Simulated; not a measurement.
# TbS2Cs, PBE: a self-consistent calculation at fixed positions

Program: an electronic-structure code (development build), plane waves with its own PAW datasets. The cell is a known structure type with other elements put in, at an estimated volume. It was generated, and needn't be a real material.

## Input

Lengths are in Å, energies in eV and positions fractional. Keys for the starting density, mixing and convergence are left out.

```yaml
crystal:
  lattice:
    - [2.05304387, 3.5559727, 0.0]
    - [-2.05304387, 3.5559727, 0.0]
    - [-2.05304387, 1.18532125, 7.67342259]
  atoms:
    - { symbol: Tb, position: [0.5, 0.0, 0.5], spin: 6, spin_axis: [1.0, 0.0, 0.0] }
    - { symbol: S, position: [0.2315, 0.537, 0.6945] }
    - { symbol: S, position: [0.7685, 0.463, 0.3055] }
    - { symbol: Cs, position: [0.0, 0.0, 0.0] }
kpoints:
  mp_grid: { grid: [5, 5, 3], shift: [0.0, 0.0, 0.0] }
magnetization:
  noncollinear: true
  spin_orbit: false
  spin_spiral: { q: [-0.393, 0.244, -0.053] }
scf:
  occupations: { method: fermi_dirac }
hamiltonian:
  pseudopotentials: { kind: paw }
  xc: pbe
basis:
  ecutwfc: 420
```

## Result

- Free energy: -17425.8326 eV per cell, -4356.4581 eV per atom (its zero depends on the PAW datasets)
- Energy extrapolated to zero smearing: -17425.7823 eV per cell
- Valence electrons: 40
- k-points at the start of the run: 38
- Spin: spinor wavefunctions

Electrons near each atom are the smooth valence density's integral over a sphere (radii in Å: Tb 1.40, S 1.32, Cs 1.40). The spheres may overlap, only waves up to 11 Å⁻¹ are summed, and the values aren't ionic charges. The spin moments are the program's own, under a smooth weight round each atom that overlaps its neighbours', so an atom can show some of a neighbour's spin and they needn't add up to the total. Each is in the spiral's frame at its atom.

| Atom | Electrons | Spin moment (x, y, z), μB |
|---|---|---|
| Tb 1 | 16.66 | 5.67, 0.00, 0.00 |
| S 2 | 5.38 | 0.00, 0.00, 0.00 |
| S 3 | 5.38 | 0.00, 0.00, 0.00 |
| Cs 4 | 6.73 | 0.00, 0.00, 0.00 |

Long-wave Fourier components of the smooth valence density, as its integral over the cell times exp(-iG·r), in electrons:

| h k l | d, Å | Re | Im |
|---|---|---|---|
| 0 0 1 | 7.673 | -13.5 | 0.00 |
| 0 0 2 | 3.837 | 12.1 | 0.00 |
| 1 0 0 | 3.514 | -8.01 | 0.00 |
| 0 1 1 | 3.514 | -8.01 | 0.00 |
| 1 1 0 | 3.514 | -8.01 | 0.00 |
| 1 0 -1 | 3.397 | 9.93 | 0.00 |
| 0 1 0 | 3.397 | 9.93 | 0.00 |
| 1 1 1 | 3.397 | 9.93 | 0.00 |
| 1 0 1 | 3.025 | 19.6 | 0.00 |
| 0 1 2 | 3.025 | 19.6 | 0.00 |
| 1 1 -1 | 3.025 | 19.6 | 0.00 |
| 0 1 -1 | 2.814 | -5.74 | 0.00 |
| 1 0 -2 | 2.814 | -5.74 | 0.00 |
| 1 1 2 | 2.814 | -5.74 | 0.00 |

This state isn't known to be the ground state. An open f shell has many self-consistent states, and a run often ends in a higher one.
